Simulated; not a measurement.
# PdLi2O2, a composed functional: a self-consistent calculation at fixed positions

Program: an electronic-structure code (development build), plane waves with its own PAW datasets. The cell is strained, with displaced atoms. It was generated, and needn't be a real material.

## Input

Lengths are in Å, energies in eV and positions fractional. Keys for the starting density, mixing and convergence are left out.

```yaml
crystal:
  lattice:
    - [-0.028819, 3.152029, -0.077221]
    - [3.675439, -0.036229, 0.038182]
    - [1.775562, 1.6793, -4.556681]
  atoms:
    - { symbol: Pd, position: [0.105756, 0.054672, 0.982673], spin: 1.0 }
    - { symbol: Li, position: [0.224911, 0.265508, 0.481235], spin: 0.0 }
    - { symbol: Li, position: [0.715586, 0.709479, 0.546442], spin: 0.0 }
    - { symbol: O, position: [0.720933, 0.133116, 0.69807], spin: 0.0 }
    - { symbol: O, position: [0.335534, 0.838248, 0.27277], spin: 0.0 }
kpoints:
  mp_grid: { grid: [4, 3, 2], shift: [0, 0, 0] }
magnetization:
  spin_polarized: true
scf:
  occupations: { method: fermi_dirac, width: 0.0336 }
hamiltonian:
  pseudopotentials: { kind: paw }
  xc: { preset: r2scan0, exx: 0.103 }
basis:
  ecutwfc: 500
```

## Result

The hybrid ran on the mesh above. Its free energy and density were then corrected to a 6×5×4 mesh, by adding the change that an r2SCAN run showed between the two meshes.

- Free energy: -8532.9462 eV per cell, -1706.5892 eV per atom (its zero depends on the PAW datasets)
- Valence electrons: 36
- k-points at the start of the run: 14
- Spin: collinear, with every site's spin moment under 0.01 μB

Electrons near each atom are the smooth valence density's integral over a sphere (radii in Å: Pd 1.40, Li 1.40, O 0.95). The spheres may overlap, only waves up to 11 Å⁻¹ are summed, and the values aren't ionic charges.

| Atom | Electrons |
|---|---|
| Pd 1 | 17.74 |
| Li 2 | 4.84 |
| Li 3 | 3.70 |
| O 4 | 5.80 |
| O 5 | 5.76 |

Long-wave Fourier components of the smooth valence density, as the integral over the cell of the density times exp(-iG·r), in electrons:

| h k l | d, Å | Re | Im |
|---|---|---|---|
| 0 0 1 | 4.532 | 7.54 | 1.75 |
| 0 1 0 | 3.429 | 17.0 | -3.80 |
| 0 1 1 | 3.381 | 18.1 | -1.74 |
| 1 0 1 | 3.022 | 1.71 | -5.58 |
| 1 0 0 | 2.928 | 5.89 | -6.51 |
| 1 -1 0 | 2.413 | 5.29 | -0.69 |
| 1 1 1 | 2.370 | 1.96 | -6.67 |
| 0 1 -1 | 2.357 | 2.58 | -3.82 |
| 0 1 2 | 2.311 | 3.32 | -2.95 |
| 0 0 2 | 2.266 | 5.46 | 0.28 |
| 1 0 2 | 2.238 | 14.5 | -3.73 |
| 1 -1 1 | 2.177 | 5.00 | -1.75 |
| 1 0 -1 | 2.127 | 12.9 | -7.38 |
| 1 1 2 | 2.122 | 2.03 | -6.09 |

This state isn't known to be the ground state.
